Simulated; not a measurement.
# Si2B4, a composed functional: a self-consistent calculation at fixed positions

Program: an electronic-structure code (development build), plane waves with its own PAW datasets. The cell is a known structure type with other elements put in, then strained and with its atoms displaced. It was generated, and needn't be a real material.

## Input

Lengths are in Å, energies in eV and positions fractional. Keys for the starting density, mixing and convergence are left out.

```yaml
crystal:
  lattice:
    - [-0.004438, 3.895261, 0.054072]
    - [0.05289, -1.897739, 3.662948]
    - [3.395091, 1.943772, 0.074782]
  atoms:
    - { symbol: Si, position: [0.906071, 0.978166, 0.061485] }
    - { symbol: Si, position: [0.265725, 0.517456, 0.501033] }
    - { symbol: B, position: [0.688315, 0.001297, 0.581001] }
    - { symbol: B, position: [0.285844, 0.937979, 0.353554] }
    - { symbol: B, position: [0.591037, 0.437265, 0.800075] }
    - { symbol: B, position: [0.983364, 0.519215, 0.18579] }
kpoints:
  mp_grid: { grid: [6, 5, 5], shift: [0.0, 0.5, 0.0] }
magnetization:
  spin_polarized: false
scf:
  occupations: { method: fermi_dirac }
  lower_state_search: "off"
hamiltonian:
  pseudopotentials: { kind: paw }
  xc:
    exchange: { pbe: { weight: 1.0, kappa: 0.953, mu: 0.1639 } }
    correlation: { pbe: { weight: 1.0, beta: 0.0436 } }
basis:
  ecutwfc: 420
```

## Result

- Free energy: -1868.8924 eV per cell, -311.4821 eV per atom (its zero depends on the PAW datasets)
- Energy extrapolated to zero smearing: -1868.8619 eV per cell
- Valence electrons: 20
- k-points at the start of the run: 76
- Spin: not polarised

Electrons near each atom are the smooth valence density's integral over a sphere (radii in Å: Si 1.40, B 1.15). The spheres may overlap, only waves up to 11 Å⁻¹ are summed, and the values aren't ionic charges.

| Atom | Electrons |
|---|---|
| Si 1 | 4.56 |
| Si 2 | 4.59 |
| B 3 | 3.27 |
| B 4 | 3.22 |
| B 5 | 2.88 |
| B 6 | 3.12 |

Long-wave Fourier components of the smooth valence density, as its integral over the cell times exp(-iG·r), in electrons:

| h k l | d, Å | Re | Im |
|---|---|---|---|
| 0 1 0 | 3.688 | 0.06 | 0.66 |
| 0 0 1 | 3.396 | -1.40 | -1.11 |
| 1 0 1 | 3.113 | -0.19 | -1.08 |
| 1 0 0 | 3.086 | 0.20 | 0.38 |
| 1 -1 0 | 3.063 | -1.02 | 0.43 |
| 1 -1 1 | 3.026 | 1.09 | 0.40 |
| 0 1 1 | 2.534 | -0.18 | -0.87 |
| 0 1 -1 | 2.464 | -1.88 | 0.14 |
| 1 1 1 | 2.024 | -0.44 | 0.56 |
| 1 1 0 | 1.998 | -0.04 | 0.03 |
| 1 -2 0 | 1.979 | -0.19 | 0.90 |
| 1 -2 1 | 1.952 | -0.10 | -0.36 |
| 2 -1 1 | 1.947 | 0.32 | 0.61 |
| 1 0 2 | 1.908 | 0.40 | -0.24 |

This state isn't known to be the ground state.
